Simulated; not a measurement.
# PdZr, r2SCAN: a self-consistent calculation at fixed positions

Program: an electronic-structure code (development build), plane waves with its own PAW datasets. The cell is a known structure type with other elements put in, at an estimated volume. It was generated, and needn't be a real material.

## Input

Lengths are in Å, energies in eV and positions fractional. Keys for the starting density, mixing and convergence are left out.

```yaml
crystal:
  lattice:
    - [3.32102042, 0.0, 0.0]
    - [0.0, 3.32102042, 0.0]
    - [0.0, 0.0, 3.32102042]
  atoms:
    - { symbol: Pd, position: [0.0, 0.0, 0.0] }
    - { symbol: Zr, position: [0.5, 0.5, 0.5] }
kpoints:
  mp_grid: { grid: [5, 5, 5], shift: [0.0, 0.0, 0.0] }
magnetization:
  spin_polarized: false
scf:
  occupations: { method: fermi_dirac }
  lower_state_search: "off"
hamiltonian:
  pseudopotentials: { kind: paw }
  xc: r2scan
basis:
  ecutwfc: 500
```

## Result

- Free energy: -11181.9232 eV per cell, -5590.9616 eV per atom (its zero depends on the PAW datasets)
- Energy extrapolated to zero smearing: -11181.8847 eV per cell
- Valence electrons: 30
- k-points at the start of the run: 10
- Spin: not polarised

Electrons near each atom are the smooth valence density's integral over a sphere (radii in Å: Pd 1.40, Zr 1.40). The spheres may overlap, only waves up to 11 Å⁻¹ are summed, and the values aren't ionic charges.

| Atom | Electrons |
|---|---|
| Pd 1 | 17.50 |
| Zr 2 | 9.98 |

Long-wave Fourier components of the smooth valence density, as the integral over the cell of the density times exp(-iG·r), in electrons:

| h k l | d, Å | Re | Im |
|---|---|---|---|
| 0 0 1 | 3.321 | 6.05 | 0.00 |
| 0 1 0 | 3.321 | 6.05 | 0.00 |
| 1 0 0 | 3.321 | 6.05 | 0.00 |
| 0 1 1 | 2.348 | 13.3 | 0.00 |
| 0 1 -1 | 2.348 | 13.3 | 0.00 |
| 1 0 1 | 2.348 | 13.3 | 0.00 |
| 1 0 -1 | 2.348 | 13.3 | 0.00 |
| 1 1 0 | 2.348 | 13.3 | 0.00 |
| 1 -1 0 | 2.348 | 13.3 | 0.00 |
| 1 1 1 | 1.917 | 3.88 | 0.00 |
| 1 1 -1 | 1.917 | 3.88 | 0.00 |
| 1 -1 1 | 1.917 | 3.88 | 0.00 |
| 1 -1 -1 | 1.917 | 3.88 | 0.00 |
| 0 0 2 | 1.661 | 7.28 | 0.00 |

This state isn't known to be the ground state.
